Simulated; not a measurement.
# F4Ga4Mg2, PBEsol: a self-consistent calculation at fixed positions

Program: an electronic-structure code (development build), plane waves with its own PAW datasets. The cell is a crystal's, with a point defect. It was generated, and needn't be a real material.

## Input

Lengths are in Å, energies in eV and positions fractional. Keys for the starting density, mixing and convergence are left out.

```yaml
crystal:
  lattice:
    - [6.599008, 0.029119, -0.001442]
    - [0.029119, 6.739089, -0.077564]
    - [-0.000789, -0.042442, 3.682369]
  atoms:
    - { symbol: F, position: [0.144938, 0.626462, 0.549514] }
    - { symbol: Ga, position: [0.342567, 0.189094, 0.497721] }
    - { symbol: F, position: [0.812345, 0.37317, 0.506052] }
    - { symbol: F, position: [0.662978, 0.832815, 0.500321] }
    - { symbol: Ga, position: [0.380078, 0.824751, 0.993615] }
    - { symbol: F, position: [0.171557, 0.383188, 0.026262] }
    - { symbol: Ga, position: [0.612079, 0.14976, 0.952902] }
    - { symbol: Ga, position: [0.849669, 0.643301, 0.031324] }
    - { symbol: Mg, position: [0.030496, 0.982335, 0.05682] }
    - { symbol: Mg, position: [0.496811, 0.516756, 0.026674] }
kpoints:
  mp_grid: { grid: [3, 3, 5], shift: [0.5, 0.0, 0.5] }
magnetization:
  spin_polarized: false
scf:
  occupations: { method: methfessel_paxton, width: 0.0164 }
  lower_state_search: "off"
hamiltonian:
  pseudopotentials: { kind: paw }
  xc: pbesol
basis:
  ecutwfc: 420
```

## Result

- Free energy: -21995.3166 eV per cell, -2199.5317 eV per atom (its zero depends on the PAW datasets)
- Energy extrapolated to zero smearing: -21995.3166 eV per cell
- Valence electrons: 100
- k-points at the start of the run: 23
- Spin: not polarised

Electrons near each atom are the smooth valence density's integral over a sphere (radii in Å: F 0.96, Ga 1.40, Mg 1.40). The spheres may overlap, only waves up to 11 Å⁻¹ are summed, and the values aren't ionic charges.

| Atom | Electrons |
|---|---|
| F 1 | 6.58 |
| Ga 2 | 11.85 |
| F 3 | 6.58 |
| F 4 | 6.61 |
| Ga 5 | 11.95 |
| F 6 | 6.60 |
| Ga 7 | 11.91 |
| Ga 8 | 11.66 |
| Mg 9 | 8.85 |
| Mg 10 | 9.17 |

Long-wave Fourier components of the smooth valence density, as its integral over the cell times exp(-iG·r), in electrons:

| h k l | d, Å | Re | Im |
|---|---|---|---|
| 0 1 0 | 6.738 | -1.71 | 2.53 |
| 1 0 0 | 6.599 | -11.0 | -1.94 |
| 1 1 0 | 4.735 | -10.2 | 3.15 |
| 1 -1 0 | 4.694 | -3.34 | -9.52 |
| 0 0 1 | 3.682 | 22.4 | -1.63 |
| 0 2 0 | 3.369 | -5.91 | -6.50 |
| 2 0 0 | 3.299 | -1.80 | 3.94 |
| 0 1 -1 | 3.263 | -1.14 | 9.33 |
| 1 0 -1 | 3.216 | -3.36 | 6.35 |
| 1 0 1 | 3.215 | -3.98 | -1.48 |
| 0 1 1 | 3.200 | 2.64 | 10.9 |
| 1 2 0 | 3.011 | 13.9 | 2.77 |
| 1 -2 0 | 2.990 | 5.89 | -0.45 |
| 2 1 0 | 2.974 | -0.62 | -0.77 |

This state isn't known to be the ground state.
